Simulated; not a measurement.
# Sc8Ag8, PBE: a self-consistent calculation at fixed positions

Program: an electronic-structure code (development build), plane waves with its own PAW datasets. The cell is disordered. It was generated, and needn't be a real material.

## Input

Lengths are in Å, energies in eV and positions fractional. Keys for the starting density, mixing and convergence are left out.

```yaml
crystal:
  lattice:
    - [7.612912, -1.604461, 1.68901]
    - [0.657179, 6.593058, -1.053809]
    - [1.142726, 0.376249, 7.190496]
  atoms:
    - { symbol: Sc, position: [0.97612, 0.585419, 0.337808] }
    - { symbol: Sc, position: [0.355313, 0.756771, 0.675412] }
    - { symbol: Sc, position: [0.562359, 0.467861, 0.985766] }
    - { symbol: Sc, position: [0.315017, 0.061291, 0.022545] }
    - { symbol: Sc, position: [0.578367, 0.146173, 0.308352] }
    - { symbol: Sc, position: [0.107738, 0.985425, 0.567388] }
    - { symbol: Sc, position: [0.268091, 0.374192, 0.370831] }
    - { symbol: Sc, position: [0.753067, 0.045271, 0.880205] }
    - { symbol: Ag, position: [0.616453, 0.585942, 0.345696] }
    - { symbol: Ag, position: [0.369357, 0.780196, 0.262532] }
    - { symbol: Ag, position: [0.7817, 0.925872, 0.46645] }
    - { symbol: Ag, position: [0.993991, 0.408241, 0.74586] }
    - { symbol: Ag, position: [0.72351, 0.306209, 0.60128] }
    - { symbol: Ag, position: [0.91351, 0.722225, 0.009828] }
    - { symbol: Ag, position: [0.212245, 0.459605, 0.962659] }
    - { symbol: Ag, position: [0.95981, 0.178814, 0.172546] }
kpoints:
  mp_grid: { grid: [3, 3, 3], shift: [0.5, 0.5, 0.5] }
magnetization:
  spin_polarized: false
scf:
  occupations: { method: fermi_dirac }
  lower_state_search: "off"
hamiltonian:
  pseudopotentials: { kind: paw }
  xc: pbe
basis:
  ecutwfc: 420
```

## Result

- Free energy: -77808.9484 eV per cell, -4863.0593 eV per atom (its zero depends on the PAW datasets)
- Energy extrapolated to zero smearing: -77808.6457 eV per cell
- Valence electrons: 240
- k-points at the start of the run: 14
- Spin: not polarised

Electrons near each atom are the smooth valence density's integral over a sphere (radii in Å: Sc 1.40, Ag 1.40). The spheres may overlap, only waves up to 11 Å⁻¹ are summed, and the values aren't ionic charges.

| Atom | Electrons |
|---|---|
| Sc 1 | 9.50 |
| Sc 2 | 9.40 |
| Sc 3 | 9.46 |
| Sc 4 | 9.44 |
| Sc 5 | 9.52 |
| Sc 6 | 9.45 |
| Sc 7 | 9.59 |
| Sc 8 | 9.46 |
| Ag 9 | 18.22 |
| Ag 10 | 18.20 |
| Ag 11 | 18.19 |
| Ag 12 | 18.14 |
| Ag 13 | 18.15 |
| Ag 14 | 18.03 |
| Ag 15 | 18.16 |
| Ag 16 | 18.13 |

Long-wave Fourier components of the smooth valence density, as its integral over the cell times exp(-iG·r), in electrons:

| h k l | d, Å | Re | Im |
|---|---|---|---|
| 1 0 0 | 7.413 | 18.1 | 17.6 |
| 0 0 1 | 6.826 | -2.34 | -25.6 |
| 0 1 0 | 6.639 | -19.5 | -2.29 |
| 1 0 1 | 6.181 | 13.1 | -5.56 |
| 1 -1 0 | 5.253 | -10.6 | 25.9 |
| 0 1 -1 | 4.867 | -29.9 | 5.22 |
| 1 -1 1 | 4.863 | 7.78 | -23.8 |
| 1 1 0 | 4.686 | 8.51 | -2.33 |
| 0 1 1 | 4.658 | 4.61 | -10.1 |
| 1 0 -1 | 4.338 | 16.9 | -42.9 |
| 1 1 1 | 4.246 | -29.3 | 9.90 |
| 2 0 1 | 3.855 | 26.3 | 3.31 |
| 2 0 0 | 3.706 | -8.94 | 13.4 |
| 1 -1 -1 | 3.698 | 2.91 | 20.4 |

This state isn't known to be the ground state.
